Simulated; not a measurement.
# Pd8Ga8, PBE: a self-consistent calculation at fixed positions

Program: an electronic-structure code (development build), plane waves with its own PAW datasets. The cell matches entry 8103055 of the Crystallography Open Database, at 0.967 times its volume per atom.

## Input

Lengths are in Å, energies in eV and positions fractional. Keys for the starting density, mixing and convergence are left out.

```yaml
crystal:
  lattice:
    - [4.84303531, 0.0, 0.0]
    - [0.0, 9.68607062, 0.0]
    - [0.0, 0.0, 4.84303531]
  atoms:
    - { symbol: Pd, position: [0.3924, 0.1962, 0.3924] }
    - { symbol: Pd, position: [0.3924, 0.6962, 0.3924] }
    - { symbol: Pd, position: [0.1076, 0.3038, 0.8924] }
    - { symbol: Pd, position: [0.1076, 0.8038, 0.8924] }
    - { symbol: Pd, position: [0.8924, 0.0538, 0.6076] }
    - { symbol: Pd, position: [0.8924, 0.5538, 0.6076] }
    - { symbol: Pd, position: [0.6076, 0.4462, 0.1076] }
    - { symbol: Pd, position: [0.6076, 0.9462, 0.1076] }
    - { symbol: Ga, position: [0.09295, 0.046475, 0.09295] }
    - { symbol: Ga, position: [0.09295, 0.546475, 0.09295] }
    - { symbol: Ga, position: [0.40705, 0.453525, 0.59295] }
    - { symbol: Ga, position: [0.40705, 0.953525, 0.59295] }
    - { symbol: Ga, position: [0.59295, 0.203525, 0.90705] }
    - { symbol: Ga, position: [0.59295, 0.703525, 0.90705] }
    - { symbol: Ga, position: [0.90705, 0.296475, 0.40705] }
    - { symbol: Ga, position: [0.90705, 0.796475, 0.40705] }
kpoints:
  mp_grid: { grid: [4, 2, 4], shift: [0.5, 0.5, 0.5] }
magnetization:
  spin_polarized: true
scf:
  occupations: { method: fermi_dirac }
hamiltonian:
  pseudopotentials: { kind: paw }
  xc: pbe
basis:
  ecutwfc: 420
```

## Result

- Free energy: -86056.6680 eV per cell, -5378.5417 eV per atom (its zero depends on the PAW datasets)
- Energy extrapolated to zero smearing: -86056.5865 eV per cell
- Valence electrons: 248
- k-points at the start of the run: 4
- Spin: collinear, with every site's spin moment under 0.01 μB

Electrons near each atom are the smooth valence density's integral over a sphere (radii in Å: Pd 1.40, Ga 1.40). The spheres may overlap, only waves up to 11 Å⁻¹ are summed, and the values aren't ionic charges.

| Atom | Electrons |
|---|---|
| Pd 1 | 17.59 |
| Pd 2 | 17.59 |
| Pd 3 | 17.59 |
| Pd 4 | 17.59 |
| Pd 5 | 17.59 |
| Pd 6 | 17.59 |
| Pd 7 | 17.59 |
| Pd 8 | 17.59 |
| Ga 9 | 12.28 |
| Ga 10 | 12.28 |
| Ga 11 | 12.28 |
| Ga 12 | 12.28 |
| Ga 13 | 12.28 |
| Ga 14 | 12.28 |
| Ga 15 | 12.28 |
| Ga 16 | 12.28 |

Long-wave Fourier components of the smooth valence density, as its integral over the cell times exp(-iG·r), in electrons:

| h k l | d, Å | Re | Im |
|---|---|---|---|
| 0 2 1 | 3.425 | 0.00 | 14.4 |
| 0 2 -1 | 3.425 | 0.00 | 14.4 |
| 1 0 1 | 3.425 | 0.00 | 14.4 |
| 1 0 -1 | 3.425 | 0.00 | -14.4 |
| 1 2 0 | 3.425 | 0.00 | 14.4 |
| 1 -2 0 | 3.425 | 0.00 | 14.4 |
| 1 2 1 | 2.796 | -1.14 | 33.2 |
| 1 2 -1 | 2.796 | -1.14 | -33.2 |
| 1 -2 1 | 2.796 | -1.14 | -33.2 |
| 1 -2 -1 | 2.796 | -1.14 | 33.2 |
| 0 0 2 | 2.421 | 41.3 | 0.00 |
| 0 4 0 | 2.421 | 41.3 | 0.00 |
| 2 0 0 | 2.421 | 41.3 | 0.00 |
| 0 2 2 | 2.166 | 0.00 | -95.4 |

This state isn't known to be the ground state.
